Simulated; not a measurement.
# Ba2Ag2Bi2, PBE0: a self-consistent calculation at fixed positions

Program: an electronic-structure code (development build), plane waves with its own PAW datasets. The cell is strained, with displaced atoms. It was generated, and needn't be a real material.

## Input

Lengths are in Å, energies in eV and positions fractional. Keys for the starting density, mixing and convergence are left out.

```yaml
crystal:
  lattice:
    - [4.82769, -0.064656, 0.011542]
    - [-2.469839, 4.297146, 0.02228]
    - [0.021311, 0.059803, 9.051069]
  atoms:
    - { symbol: Ba, position: [0.027875, 0.0208, 0.001899] }
    - { symbol: Ba, position: [0.003493, 0.988889, 0.479782] }
    - { symbol: Ag, position: [0.332191, 0.677482, 0.253165] }
    - { symbol: Ag, position: [0.660758, 0.326476, 0.753795] }
    - { symbol: Bi, position: [0.366037, 0.707178, 0.739325] }
    - { symbol: Bi, position: [0.696477, 0.353569, 0.235851] }
kpoints:
  mp_grid: { grid: [3, 3, 1], shift: [0, 0, 0] }
magnetization:
  spin_polarized: false
scf:
  occupations: { method: fermi_dirac }
hamiltonian:
  pseudopotentials: { kind: paw }
  xc: pbe0
basis:
  ecutwfc: 420
```

## Result

The hybrid ran on the mesh above. Its free energy and density were then corrected to a 4×4×2 mesh, by adding the change that a PBE run showed between the two meshes.

- Free energy: -51891.6819 eV per cell, -8648.6136 eV per atom (its zero depends on the PAW datasets)
- Valence electrons: 88
- k-points at the start of the run: 5
- Spin: not polarised

Electrons near each atom are the smooth valence density's integral over a sphere (radii in Å: Ba 1.40, Ag 1.40, Bi 1.40). The spheres may overlap, only waves up to 11 Å⁻¹ are summed, and the values aren't ionic charges.

| Atom | Electrons |
|---|---|
| Ba 1 | 7.35 |
| Ba 2 | 7.35 |
| Ag 3 | 18.15 |
| Ag 4 | 18.12 |
| Bi 5 | 13.03 |
| Bi 6 | 13.07 |

Long-wave Fourier components of the smooth valence density, as the integral over the cell of the density times exp(-iG·r), in electrons:

| h k l | d, Å | Re | Im |
|---|---|---|---|
| 0 0 1 | 9.050 | 0.44 | -1.12 |
| 0 0 2 | 4.525 | -41.8 | -0.73 |
| 0 1 0 | 4.263 | -12.3 | 1.66 |
| 1 -1 0 | 4.249 | -17.2 | -1.28 |
| 1 0 0 | 4.153 | -15.5 | 0.71 |
| 0 1 1 | 3.877 | 8.22 | -0.56 |
| 1 -1 -1 | 3.849 | -8.06 | -1.90 |
| 1 -1 1 | 3.843 | 7.90 | -1.36 |
| 0 1 -1 | 3.837 | -9.02 | -5.30 |
| 1 0 1 | 3.790 | -8.27 | -3.41 |
| 1 0 -1 | 3.759 | 8.44 | 5.66 |
| 0 1 2 | 3.124 | 25.9 | -0.30 |
| 1 -1 -2 | 3.101 | 29.8 | -1.68 |
| 1 -1 2 | 3.094 | 29.6 | 1.54 |

This state isn't known to be the ground state.
